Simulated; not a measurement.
# Sn, a composed functional: a self-consistent calculation at fixed positions

Program: an electronic-structure code (development build), plane waves with its own PAW datasets. The system is an isolated atom, molecule or cluster in a periodic box.

## Input

Lengths are in Å, energies in eV and positions fractional. Keys for the starting density, mixing and convergence are left out.

```yaml
crystal:
  lattice:
    - [11.364818, 0.0, 0.0]
    - [0.0, 10.600148, 0.0]
    - [0.0, 0.0, 8.263874]
  atoms:
    - { symbol: Sn, position: [0.06397, 0.412883, 0.732687] }
kpoints:
  mp_grid: { grid: [1, 1, 1], shift: [0.0, 0.0, 0.0] }
magnetization:
  spin_polarized: false
scf:
  occupations: { method: gaussian, width: 0.0181 }
  lower_state_search: "off"
hamiltonian:
  pseudopotentials: { kind: paw }
  xc: { exchange: { rpw86: 0.73, slater: 0.27 }, correlation: pbe }
basis:
  ecutwfc: 420
```

## Result

- Free energy: -6001.7613 eV per cell, -6001.7613 eV per atom (its zero depends on the PAW datasets)
- Energy extrapolated to zero smearing: -6001.7474 eV per cell
- Valence electrons: 14
- k-points at the start of the run: 1
- Spin: not polarised

Electrons near each atom are the smooth valence density's integral over a sphere (radii in Å: Sn 1.40). The spheres may overlap, only waves up to 11 Å⁻¹ are summed, and the values aren't ionic charges.

| Atom | Electrons |
|---|---|
| Sn 1 | 11.96 |

Long-wave Fourier components of the smooth valence density, as its integral over the cell times exp(-iG·r), in electrons:

| h k l | d, Å | Re | Im |
|---|---|---|---|
| 1 0 0 | 11.365 | 12.2 | -5.20 |
| 0 1 0 | 10.600 | -11.3 | -6.87 |
| 0 0 1 | 8.264 | -1.39 | 12.7 |
| 1 1 0 | 7.752 | -12.4 | -1.82 |
| 1 -1 0 | 7.752 | -7.33 | 10.2 |
| 1 0 1 | 6.684 | 3.52 | 11.7 |
| 1 0 -1 | 6.684 | -5.95 | -10.6 |
| 0 1 1 | 6.517 | 7.38 | -9.59 |
| 0 1 -1 | 6.517 | -5.14 | 11.0 |
| 2 0 0 | 5.682 | 8.04 | -8.34 |
| 1 1 1 | 5.654 | 2.91 | -11.2 |
| 1 1 -1 | 5.654 | -0.42 | 11.6 |
| 1 -1 1 | 5.654 | -8.63 | -7.73 |
| 1 -1 -1 | 5.654 | 10.1 | 5.69 |

This state isn't known to be the ground state.
